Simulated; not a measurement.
# Mo2Pb4, a composed functional: a self-consistent calculation at fixed positions

Program: an electronic-structure code (development build), plane waves with its own PAW datasets. The cell is a known structure type with other elements put in, then strained and with its atoms displaced. It was generated, and needn't be a real material.

## Input

Lengths are in Å, energies in eV and positions fractional. Keys for the starting density, mixing and convergence are left out.

```yaml
crystal:
  lattice:
    - [0.05545, 5.585444, -0.02395]
    - [7.403626, -2.724337, 0.062578]
    - [3.170859, 0.056911, -6.727551]
  atoms:
    - { symbol: Mo, position: [0.829328, 0.622794, 0.642117] }
    - { symbol: Mo, position: [0.181525, 0.370162, 0.365073] }
    - { symbol: Pb, position: [0.140855, 0.285339, 0.884688] }
    - { symbol: Pb, position: [0.836911, 0.696832, 0.121269] }
    - { symbol: Pb, position: [0.521305, 0.047856, 0.738908] }
    - { symbol: Pb, position: [0.483282, 0.938627, 0.251184] }
kpoints:
  mp_grid: { grid: [4, 3, 3], shift: [0.0, 0.0, 0.5] }
magnetization:
  spin_polarized: false
scf:
  occupations: { method: fermi_dirac }
  lower_state_search: "off"
hamiltonian:
  pseudopotentials: { kind: paw }
  xc: { exchange: { b88: 0.15, slater: 0.85 }, correlation: lda }
basis:
  ecutwfc: 420
```

## Result

- Free energy: -56398.6807 eV per cell, -9399.7801 eV per atom (its zero depends on the PAW datasets)
- Energy extrapolated to zero smearing: -56398.3501 eV per cell
- Valence electrons: 84
- k-points at the start of the run: 19
- Spin: not polarised

Electrons near each atom are the smooth valence density's integral over a sphere (radii in Å: Mo 1.40, Pb 1.40). The spheres may overlap, only waves up to 11 Å⁻¹ are summed, and the values aren't ionic charges.

| Atom | Electrons |
|---|---|
| Mo 1 | 12.01 |
| Mo 2 | 12.01 |
| Pb 3 | 11.84 |
| Pb 4 | 11.85 |
| Pb 5 | 11.82 |
| Pb 6 | 11.83 |

Long-wave Fourier components of the smooth valence density, as its integral over the cell times exp(-iG·r), in electrons:

| h k l | d, Å | Re | Im |
|---|---|---|---|
| 0 0 1 | 6.749 | 1.08 | -0.01 |
| 0 1 0 | 6.743 | -1.11 | 0.21 |
| 0 1 1 | 6.264 | 15.5 | 0.92 |
| 1 0 0 | 5.185 | 0.87 | 0.86 |
| 1 -1 0 | 5.135 | -0.42 | 0.99 |
| 1 0 1 | 4.496 | -1.86 | 2.16 |
| 1 -1 -1 | 4.423 | -2.85 | 1.62 |
| 0 1 -1 | 4.003 | -4.01 | -0.42 |
| 1 -1 1 | 3.816 | 13.1 | -0.89 |
| 1 0 -1 | 3.812 | 7.89 | -0.43 |
| 0 1 2 | 3.704 | 14.5 | -1.85 |
| 0 2 1 | 3.701 | 7.27 | -0.10 |
| 1 1 1 | 3.670 | -0.19 | -1.88 |
| 1 -2 -1 | 3.595 | 0.31 | 0.40 |

This state isn't known to be the ground state.
